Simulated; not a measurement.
# Cr2Sb2, r2SCAN +U: a self-consistent calculation at fixed positions

Program: an electronic-structure code (development build), plane waves with its own PAW datasets. The cell is a known structure type with other elements put in, at an estimated volume. It was generated, and needn't be a real material.

## Input

Lengths are in Å, energies in eV and positions fractional. Keys for the starting density, mixing and convergence are left out.

```yaml
crystal:
  lattice:
    - [5.46125992, 2.73062996, 2.73062996]
    - [2.73062996, 5.46125992, 2.73062996]
    - [2.73062996, 2.73062996, 5.46125992]
  atoms:
    - { symbol: Cr, position: [0.0, 0.0, 0.0], spin: 3.0 }
    - { symbol: Cr, position: [0.5, 0.5, 0.5], spin: -3.0 }
    - { symbol: Sb, position: [0.25, 0.25, 0.25] }
    - { symbol: Sb, position: [0.75, 0.75, 0.75] }
kpoints:
  mp_grid: { grid: [6, 6, 6], shift: [0.0, 0.0, 0.0] }
magnetization:
  spin_polarized: true
scf:
  occupations: { method: fermi_dirac }
hamiltonian:
  pseudopotentials: { kind: paw }
  xc: r2scan
  hubbard:
    projectors: all-electron-ortho-atomic
    sites: [{ species: Cr, l: d, u_eff: 5.59 }]
basis:
  ecutwfc: 500
```

## Result

- Free energy: -19758.8490 eV per cell, -4939.7122 eV per atom (its zero depends on the PAW datasets)
- Energy extrapolated to zero smearing: -19758.8213 eV per cell
- Valence electrons: 58
- k-points at the start of the run: 32
- Spin: collinear
- Total spin moment of the cell: about 0.0 μB

Electrons near each atom are the smooth valence density's integral over a sphere (radii in Å: Cr 1.40, Sb 1.40). The spheres may overlap, only waves up to 11 Å⁻¹ are summed, and the values aren't ionic charges. The spin moments are the program's own, from other spheres that don't overlap.

| Atom | Electrons | Spin moment, μB |
|---|---|---|
| Cr 1 | 13.24 | 4.03 |
| Cr 2 | 13.24 | -4.03 |
| Sb 3 | 13.32 | 0.00 |
| Sb 4 | 13.32 | 0.00 |

Long-wave Fourier components of the smooth valence density, as the integral over the cell of the density times exp(-iG·r), in electrons:

| h k l | d, Å | Re | Im |
|---|---|---|---|
| 0 1 1 | 3.153 | 0.91 | 0.00 |
| 2 2 2 | 3.153 | 0.95 | 0.00 |
| 1 0 1 | 3.153 | 0.91 | 0.00 |
| 1 1 0 | 3.153 | 0.91 | 0.00 |
| 1 1 2 | 2.731 | 34.0 | 0.00 |
| 2 1 1 | 2.731 | 34.0 | 0.00 |
| 1 2 1 | 2.731 | 34.0 | 0.00 |
| 2 3 3 | 1.931 | 24.1 | 0.00 |
| 3 3 2 | 1.931 | 24.1 | 0.00 |
| 1 0 -1 | 1.931 | 24.1 | 0.00 |
| 1 -1 0 | 1.931 | 24.1 | 0.00 |
| 3 2 3 | 1.931 | 24.1 | 0.00 |
| 0 1 -1 | 1.931 | 24.1 | 0.00 |
| 3 4 3 | 1.647 | 1.60 | 0.00 |

This state isn't known to be the ground state.
